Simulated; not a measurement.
# Mg2B8Ni6, r2SCAN: a self-consistent calculation at fixed positions

Program: an electronic-structure code (development build), plane waves with its own PAW datasets. The cell is a known structure type with other elements put in, at an estimated volume. It was generated, and needn't be a real material.

## Input

Lengths are in Å, energies in eV and positions fractional. Keys for the starting density, mixing and convergence are left out.

```yaml
crystal:
  lattice:
    - [2.844867, 0.0, 0.0]
    - [1.422434, -5.791211, 0.0]
    - [0.0, 0.0, -9.530422]
  atoms:
    - { symbol: Mg, position: [0.5, 0.0, 0.0] }
    - { symbol: Mg, position: [0.5, 0.0, 0.5] }
    - { symbol: B, position: [0.156, 0.688, 0.891] }
    - { symbol: B, position: [0.844, 0.312, 0.391] }
    - { symbol: B, position: [0.844, 0.312, 0.109] }
    - { symbol: B, position: [0.156, 0.688, 0.609] }
    - { symbol: B, position: [0.377, 0.246, 0.75] }
    - { symbol: B, position: [0.623, 0.754, 0.25] }
    - { symbol: Ni, position: [0.0149, 0.9702, 0.75] }
    - { symbol: Ni, position: [0.9851, 0.0298, 0.25] }
    - { symbol: B, position: [0.655, 0.69, 0.75] }
    - { symbol: B, position: [0.345, 0.31, 0.25] }
    - { symbol: Ni, position: [0.2002, 0.5996, 0.3927] }
    - { symbol: Ni, position: [0.7998, 0.4004, 0.8927] }
    - { symbol: Ni, position: [0.7998, 0.4004, 0.6073] }
    - { symbol: Ni, position: [0.2002, 0.5996, 0.1073] }
kpoints:
  mp_grid: { grid: [6, 3, 2], shift: [0.0, 0.5, 0.0] }
magnetization:
  spin_polarized: false
scf:
  occupations: { method: fermi_dirac }
  lower_state_search: "off"
hamiltonian:
  pseudopotentials: { kind: paw }
  xc: r2scan
basis:
  ecutwfc: 500
```

## Result

- Free energy: -40176.9098 eV per cell, -2511.0569 eV per atom (its zero depends on the PAW datasets)
- Energy extrapolated to zero smearing: -40176.7891 eV per cell
- Valence electrons: 152
- k-points at the start of the run: 20
- Spin: not polarised

Electrons near each atom are the smooth valence density's integral over a sphere (radii in Å: Mg 1.40, B 1.15, Ni 1.38). The spheres may overlap, only waves up to 11 Å⁻¹ are summed, and the values aren't ionic charges.

| Atom | Electrons |
|---|---|
| Mg 1 | 9.09 |
| Mg 2 | 9.09 |
| B 3 | 2.87 |
| B 4 | 2.87 |
| B 5 | 2.87 |
| B 6 | 2.87 |
| B 7 | 2.75 |
| B 8 | 2.75 |
| Ni 9 | 18.20 |
| Ni 10 | 18.20 |
| B 11 | 3.05 |
| B 12 | 3.05 |
| Ni 13 | 18.07 |
| Ni 14 | 18.07 |
| Ni 15 | 18.07 |
| Ni 16 | 18.07 |

Long-wave Fourier components of the smooth valence density, as its integral over the cell times exp(-iG·r), in electrons:

| h k l | d, Å | Re | Im |
|---|---|---|---|
| 0 1 0 | 5.791 | -8.76 | 0.00 |
| 0 1 1 | 4.949 | 12.6 | 0.00 |
| 0 1 -1 | 4.949 | -12.6 | 0.00 |
| 0 0 2 | 4.765 | -7.88 | 0.00 |
| 0 1 2 | 3.680 | -23.6 | 0.00 |
| 0 1 -2 | 3.680 | -23.6 | 0.00 |
| 0 2 0 | 2.896 | 47.6 | 0.00 |
| 0 1 3 | 2.785 | 28.5 | 0.00 |
| 0 1 -3 | 2.785 | -28.5 | 0.00 |
| 0 2 1 | 2.771 | -36.8 | 0.00 |
| 0 2 -1 | 2.771 | 36.8 | 0.00 |
| 1 0 0 | 2.763 | 28.1 | 0.00 |
| 1 1 0 | 2.763 | 28.1 | 0.00 |
| 1 1 1 | 2.654 | 26.0 | 0.00 |

This state isn't known to be the ground state.
